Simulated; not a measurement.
# In4Au2Ca2, a composed functional: a self-consistent calculation at fixed positions

Program: an electronic-structure code (development build), plane waves with its own PAW datasets. The cell is strained, with displaced atoms. It was generated, and needn't be a real material.

## Input

Lengths are in Å, energies in eV and positions fractional. Keys for the starting density, mixing and convergence are left out.

```yaml
crystal:
  lattice:
    - [4.551489, 0.023695, -0.018315]
    - [2.247841, -5.335493, -0.015253]
    - [0.030489, -0.008617, -7.432979]
  atoms:
    - { symbol: In, position: [0.398895, 0.285067, 0.885247] }
    - { symbol: In, position: [0.60655, 0.718005, 0.468966] }
    - { symbol: In, position: [0.599839, 0.753053, 0.060957] }
    - { symbol: In, position: [0.424123, 0.228071, 0.586095] }
    - { symbol: Au, position: [0.701267, 0.492354, 0.705525] }
    - { symbol: Au, position: [0.182972, 0.50981, 0.246563] }
    - { symbol: Ca, position: [0.153165, 0.867095, 0.740164] }
    - { symbol: Ca, position: [0.916249, 0.143266, 0.234744] }
kpoints:
  mp_grid: { grid: [3, 2, 2], shift: [0, 0, 0] }
magnetization:
  spin_polarized: false
scf:
  occupations: { method: fermi_dirac }
hamiltonian:
  pseudopotentials: { kind: paw }
  xc:
    exchange: pbe
    correlation: pbe
    exx: { coeff: 0.132, omega: 0.252 }
basis:
  ecutwfc: 420
```

## Result

The hybrid ran on the mesh above. Its free energy and density were then corrected to a 4×4×3 mesh, by adding the change that a PBE run showed between the two meshes.

- Free energy: -52333.4504 eV per cell, -6541.6813 eV per atom (its zero depends on the PAW datasets)
- Valence electrons: 110
- k-points at the start of the run: 8
- Spin: not polarised

Electrons near each atom are the smooth valence density's integral over a sphere (radii in Å: In 1.40, Au 1.40, Ca 1.40). The spheres may overlap, only waves up to 11 Å⁻¹ are summed, and the values aren't ionic charges.

| Atom | Electrons |
|---|---|
| In 1 | 11.87 |
| In 2 | 12.10 |
| In 3 | 11.48 |
| In 4 | 11.94 |
| Au 5 | 18.51 |
| Au 6 | 17.87 |
| Ca 7 | 8.65 |
| Ca 8 | 8.43 |

Long-wave Fourier components of the smooth valence density, as its integral over the cell times exp(-iG·r), in electrons:

| h k l | d, Å | Re | Im |
|---|---|---|---|
| 0 0 1 | 7.433 | -6.01 | 6.46 |
| 0 1 0 | 5.347 | -24.8 | 0.05 |
| 0 1 1 | 4.346 | 10.6 | 0.76 |
| 0 1 -1 | 4.336 | -4.12 | -0.44 |
| 1 0 0 | 4.204 | -19.9 | -0.31 |
| 1 1 0 | 4.172 | -6.08 | -3.14 |
| 0 0 2 | 3.716 | -18.4 | -11.8 |
| 1 0 1 | 3.669 | -4.74 | -20.5 |
| 1 1 1 | 3.651 | 9.82 | 12.3 |
| 1 0 -1 | 3.649 | 10.9 | 11.9 |
| 1 1 -1 | 3.625 | -10.9 | -2.85 |
| 0 1 2 | 3.055 | 16.3 | 10.3 |
| 0 1 -2 | 3.048 | 11.1 | 5.48 |
| 1 -1 0 | 2.821 | 14.5 | -1.81 |

This state isn't known to be the ground state.
